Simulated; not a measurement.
# Pb2Co6, PBE: a self-consistent calculation at fixed positions

Program: an electronic-structure code (development build), plane waves with its own PAW datasets. The cell is a known structure type with other elements put in, at an estimated volume. It was generated, and needn't be a real material.

## Input

Lengths are in Å, energies in eV and positions fractional. Keys for the starting density, mixing and convergence are left out.

```yaml
crystal:
  lattice:
    - [4.69193, 0.0, 0.0]
    - [0.0, 4.69193, 0.0]
    - [0.0, 0.0, 4.69193]
  atoms:
    - { symbol: Pb, position: [0.0, 0.0, 0.0] }
    - { symbol: Pb, position: [0.5, 0.5, 0.5] }
    - { symbol: Co, position: [0.25, 0.0, 0.5] }
    - { symbol: Co, position: [0.5, 0.75, 0.0] }
    - { symbol: Co, position: [0.75, 0.0, 0.5] }
    - { symbol: Co, position: [0.5, 0.25, 0.0] }
    - { symbol: Co, position: [0.0, 0.5, 0.75] }
    - { symbol: Co, position: [0.0, 0.5, 0.25] }
kpoints:
  mp_grid: { grid: [4, 4, 4], shift: [0.5, 0.5, 0.5] }
magnetization:
  spin_polarized: false
scf:
  occupations: { method: fermi_dirac }
  lower_state_search: "off"
hamiltonian:
  pseudopotentials: { kind: paw }
  xc: pbe
basis:
  ecutwfc: 420
```

## Result

- Free energy: -54564.1430 eV per cell, -6820.5179 eV per atom (its zero depends on the PAW datasets)
- Energy extrapolated to zero smearing: -54563.8105 eV per cell
- Valence electrons: 130
- k-points at the start of the run: 4
- Spin: not polarised

Electrons near each atom are the smooth valence density's integral over a sphere (radii in Å: Pb 1.40, Co 1.39). The spheres may overlap, only waves up to 11 Å⁻¹ are summed, and the values aren't ionic charges.

| Atom | Electrons |
|---|---|
| Pb 1 | 12.56 |
| Pb 2 | 12.56 |
| Co 3 | 16.83 |
| Co 4 | 16.83 |
| Co 5 | 16.83 |
| Co 6 | 16.83 |
| Co 7 | 16.83 |
| Co 8 | 16.83 |

Long-wave Fourier components of the smooth valence density, as its integral over the cell times exp(-iG·r), in electrons:

| h k l | d, Å | Re | Im |
|---|---|---|---|
| 0 1 1 | 3.318 | -10.0 | 0.00 |
| 0 1 -1 | 3.318 | -10.0 | 0.00 |
| 1 0 1 | 3.318 | -10.0 | 0.00 |
| 1 0 -1 | 3.318 | -10.0 | 0.00 |
| 1 1 0 | 3.318 | -10.0 | 0.00 |
| 1 -1 0 | 3.318 | -10.0 | 0.00 |
| 0 0 2 | 2.346 | 32.8 | 0.00 |
| 0 2 0 | 2.346 | 32.8 | 0.00 |
| 2 0 0 | 2.346 | 32.8 | 0.00 |
| 0 1 2 | 2.098 | 39.8 | 0.00 |
| 0 1 -2 | 2.098 | 39.8 | 0.00 |
| 0 2 1 | 2.098 | -39.8 | 0.00 |
| 0 2 -1 | 2.098 | -39.8 | 0.00 |
| 1 0 2 | 2.098 | -39.8 | 0.00 |

This state isn't known to be the ground state.
